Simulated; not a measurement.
# O8Cr2K3Be, a composed functional: a self-consistent calculation at fixed positions

Program: an electronic-structure code (development build), plane waves with its own PAW datasets. The cell is a known structure type with other elements put in, at an estimated volume. It was generated, and needn't be a real material.

## Input

Lengths are in Å, energies in eV and positions fractional. Keys for the starting density, mixing and convergence are left out.

```yaml
crystal:
  lattice:
    - [5.80226079, 0.0, 0.0]
    - [-2.9011309, 5.02490865, 0.0]
    - [0.0, 0.0, 7.45141795]
  atoms:
    - { symbol: O, position: [0.1812, 0.8188, 0.3025] }
    - { symbol: O, position: [0.1812, 0.3624, 0.3025] }
    - { symbol: O, position: [0.6376, 0.8188, 0.3025] }
    - { symbol: O, position: [0.8188, 0.1812, 0.6975] }
    - { symbol: O, position: [0.3624, 0.1812, 0.6975] }
    - { symbol: O, position: [0.8188, 0.6376, 0.6975] }
    - { symbol: O, position: [0.33333, 0.66667, 0.0114] }
    - { symbol: O, position: [0.66667, 0.33333, 0.9886] }
    - { symbol: Cr, position: [0.33333, 0.66667, 0.22657] }
    - { symbol: Cr, position: [0.66667, 0.33333, 0.77343] }
    - { symbol: K, position: [0.33333, 0.66667, 0.66767] }
    - { symbol: K, position: [0.66667, 0.33333, 0.33233] }
    - { symbol: Be, position: [0.0, 0.0, 0.5] }
    - { symbol: K, position: [0.0, 0.0, 0.0] }
kpoints:
  mp_grid: { grid: [4, 4, 3], shift: [0.0, 0.0, 0.5] }
magnetization:
  spin_polarized: false
scf:
  occupations: { method: fermi_dirac }
  lower_state_search: "off"
hamiltonian:
  pseudopotentials: { kind: paw }
  xc: { exchange: slater, correlation: lda }
basis:
  ecutwfc: 420
```

## Result

- Free energy: -15668.9570 eV per cell, -1119.2112 eV per atom (its zero depends on the PAW datasets)
- Energy extrapolated to zero smearing: -15668.8536 eV per cell
- Valence electrons: 105
- k-points at the start of the run: 9
- Spin: not polarised

Electrons near each atom are the smooth valence density's integral over a sphere (radii in Å: O 0.95, Cr 1.40, K 1.40, Be 1.31). The spheres may overlap, only waves up to 11 Å⁻¹ are summed, and the values aren't ionic charges.

| Atom | Electrons |
|---|---|
| O 1 | 5.69 |
| O 2 | 5.69 |
| O 3 | 5.69 |
| O 4 | 5.69 |
| O 5 | 5.69 |
| O 6 | 5.69 |
| O 7 | 5.69 |
| O 8 | 5.69 |
| Cr 9 | 17.32 |
| Cr 10 | 17.32 |
| K 11 | 7.85 |
| K 12 | 7.85 |
| Be 13 | 0.95 |
| K 14 | 7.81 |

Long-wave Fourier components of the smooth valence density, as its integral over the cell times exp(-iG·r), in electrons:

| h k l | d, Å | Re | Im |
|---|---|---|---|
| 0 0 1 | 7.451 | 2.73 | 0.00 |
| 0 1 0 | 5.025 | -14.1 | 0.00 |
| 1 0 0 | 5.025 | -14.1 | 0.00 |
| 1 -1 0 | 5.025 | -14.1 | 0.00 |
| 0 1 1 | 4.166 | 21.5 | 0.00 |
| 0 1 -1 | 4.166 | -18.7 | 0.00 |
| 1 0 1 | 4.166 | -18.7 | 0.00 |
| 1 0 -1 | 4.166 | 21.5 | 0.00 |
| 1 -1 1 | 4.166 | 21.5 | 0.00 |
| 1 -1 -1 | 4.166 | -18.7 | 0.00 |
| 0 0 2 | 3.726 | -33.2 | 0.00 |
| 0 1 2 | 2.993 | 18.3 | 0.00 |
| 0 1 -2 | 2.993 | 3.43 | 0.00 |
| 1 0 2 | 2.993 | 3.43 | 0.00 |

This state isn't known to be the ground state.
